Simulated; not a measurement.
# O2Fe2Cs2, r2SCAN +U: a self-consistent calculation at fixed positions

Program: an electronic-structure code (development build), plane waves with its own PAW datasets. The cell is a known structure type with other elements put in, then strained and with its atoms displaced. It was generated, and needn't be a real material.

## Input

Lengths are in Å, energies in eV and positions fractional. Keys for the starting density, mixing and convergence are left out.

```yaml
crystal:
  lattice:
    - [5.917539, 0.07641, 0.061139]
    - [2.892462, -4.793801, 0.098344]
    - [-0.052713, 0.067338, -5.058881]
  atoms:
    - { symbol: O, position: [0.871544, 0.246585, 0.760532] }
    - { symbol: O, position: [0.120527, 0.743587, 0.247263] }
    - { symbol: Fe, position: [0.004453, 0.993387, 0.992109] }
    - { symbol: Fe, position: [0.992654, 0.005493, 0.503951] }
    - { symbol: Cs, position: [0.325528, 0.344889, 0.744738] }
    - { symbol: Cs, position: [0.662094, 0.666566, 0.246676] }
kpoints:
  mp_grid: { grid: [4, 4, 4], shift: [0.5, 0.0, 0.5] }
magnetization:
  spin_polarized: true
scf:
  occupations: { method: fermi_dirac }
hamiltonian:
  pseudopotentials: { kind: paw }
  xc: r2scan
  hubbard:
    projectors: all-electron-ortho-atomic
    sites: [{ species: Fe, l: d, u_eff: 1.08 }]
basis:
  ecutwfc: 500
```

## Result

- Free energy: -21480.6540 eV per cell, -3580.1090 eV per atom (its zero depends on the PAW datasets)
- Energy extrapolated to zero smearing: -21480.6536 eV per cell
- Valence electrons: 62
- k-points at the start of the run: 32
- Spin: collinear
- Total spin moment of the cell: about 0.0 μB

Electrons near each atom are the smooth valence density's integral over a sphere (radii in Å: O 0.95, Fe 1.40, Cs 1.40). The spheres may overlap, only waves up to 11 Å⁻¹ are summed, and the values aren't ionic charges. The spin moments are the program's own, from other spheres that don't overlap.

| Atom | Electrons | Spin moment, μB |
|---|---|---|
| O 1 | 5.86 | 0.00 |
| O 2 | 5.78 | 0.00 |
| Fe 3 | 16.54 | -2.42 |
| Fe 4 | 16.54 | 2.42 |
| Cs 5 | 6.71 | 0.00 |
| Cs 6 | 6.71 | 0.00 |

Long-wave Fourier components of the smooth valence density, as its integral over the cell times exp(-iG·r), in electrons:

| h k l | d, Å | Re | Im |
|---|---|---|---|
| 1 0 0 | 5.106 | 30.1 | 0.20 |
| 0 0 1 | 5.057 | 0.37 | 1.01 |
| 1 1 0 | 4.984 | 30.1 | 0.78 |
| 0 1 0 | 4.829 | 21.4 | 0.32 |
| 1 1 -1 | 3.608 | 0.42 | -1.64 |
| 1 0 -1 | 3.600 | 0.20 | -1.57 |
| 1 0 1 | 3.586 | 0.39 | 0.47 |
| 0 1 -1 | 3.542 | -16.5 | -0.13 |
| 1 1 1 | 3.494 | 0.42 | 0.96 |
| 0 1 1 | 3.445 | 16.1 | 1.86 |
| 2 1 0 | 2.958 | 37.1 | 1.45 |
| 1 -1 0 | 2.861 | 21.1 | 0.56 |
| 1 2 0 | 2.796 | 20.6 | -0.35 |
| 2 1 -1 | 2.577 | 0.11 | -1.50 |

This state isn't known to be the ground state.
